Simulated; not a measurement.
# Dy4Ge12, PBE: a self-consistent calculation at fixed positions

Program: an electronic-structure code (development build), plane waves with its own PAW datasets. The cell is disordered. It was generated, and needn't be a real material.

## Input

Lengths are in Å, energies in eV and positions fractional. Keys for the starting density, mixing and convergence are left out.

```yaml
crystal:
  lattice:
    - [7.834083, -0.017641, 0.457763]
    - [-0.219799, 7.116612, 1.889466]
    - [-0.332299, -0.692352, 6.267268]
  atoms:
    - { symbol: Dy, position: [0.613707, 0.434261, 0.03277] }
    - { symbol: Dy, position: [0.207707, 0.521361, 0.822548] }
    - { symbol: Dy, position: [0.312639, 0.08387, 0.189445] }
    - { symbol: Dy, position: [0.806127, 0.430394, 0.532196] }
    - { symbol: Ge, position: [0.176686, 0.934581, 0.798977] }
    - { symbol: Ge, position: [0.967135, 0.282861, 0.127797] }
    - { symbol: Ge, position: [0.190916, 0.41706, 0.375033] }
    - { symbol: Ge, position: [0.876926, 0.009407, 0.938869] }
    - { symbol: Ge, position: [0.428788, 0.710465, 0.408066] }
    - { symbol: Ge, position: [0.09975, 0.763874, 0.415998] }
    - { symbol: Ge, position: [0.690178, 0.068551, 0.304942] }
    - { symbol: Ge, position: [0.580766, 0.102657, 0.72973] }
    - { symbol: Ge, position: [0.98171, 0.072562, 0.491626] }
    - { symbol: Ge, position: [0.59139, 0.842791, 0.052961] }
    - { symbol: Ge, position: [0.931775, 0.655822, 0.107157] }
    - { symbol: Ge, position: [0.714565, 0.809625, 0.62724] }
kpoints:
  mp_grid: { grid: [3, 3, 3], shift: [0.0, 0.0, 0.0] }
magnetization:
  spin_polarized: false
scf:
  occupations: { method: fermi_dirac }
  lower_state_search: "off"
hamiltonian:
  pseudopotentials: { kind: paw }
  xc: pbe
basis:
  ecutwfc: 420
```

## Result

- Free energy: -93947.6918 eV per cell, -5871.7307 eV per atom (its zero depends on the PAW datasets)
- Energy extrapolated to zero smearing: -93946.1247 eV per cell
- Valence electrons: 248
- k-points at the start of the run: 14
- Spin: not polarised

Electrons near each atom are the smooth valence density's integral over a sphere (radii in Å: Dy 1.40, Ge 1.40). The spheres may overlap, only waves up to 11 Å⁻¹ are summed, and the values aren't ionic charges.

| Atom | Electrons |
|---|---|
| Dy 1 | 17.93 |
| Dy 2 | 17.88 |
| Dy 3 | 17.94 |
| Dy 4 | 17.92 |
| Ge 5 | 12.81 |
| Ge 6 | 13.10 |
| Ge 7 | 12.87 |
| Ge 8 | 13.01 |
| Ge 9 | 12.82 |
| Ge 10 | 12.98 |
| Ge 11 | 13.04 |
| Ge 12 | 12.86 |
| Ge 13 | 13.06 |
| Ge 14 | 13.03 |
| Ge 15 | 12.88 |
| Ge 16 | 12.84 |

Long-wave Fourier components of the smooth valence density, as its integral over the cell times exp(-iG·r), in electrons:

| h k l | d, Å | Re | Im |
|---|---|---|---|
| 1 0 0 | 7.846 | 16.6 | 14.5 |
| 0 1 0 | 7.282 | 12.0 | 3.85 |
| 0 0 1 | 6.242 | 2.59 | -18.1 |
| 1 -1 0 | 5.386 | -14.8 | 13.7 |
| 1 1 0 | 5.290 | 0.24 | 2.71 |
| 0 1 1 | 5.136 | -8.75 | -6.33 |
| 1 0 1 | 4.905 | -15.4 | 2.31 |
| 1 0 -1 | 4.865 | -6.45 | 4.49 |
| 0 1 -1 | 4.422 | 12.0 | -8.77 |
| 1 -1 -1 | 4.309 | 13.7 | -13.6 |
| 1 1 1 | 4.286 | -26.6 | 15.7 |
| 2 0 0 | 3.923 | -16.3 | -25.7 |
| 1 -1 1 | 3.880 | 9.48 | -7.76 |
| 1 1 -1 | 3.825 | 9.93 | -9.13 |

This state isn't known to be the ground state.
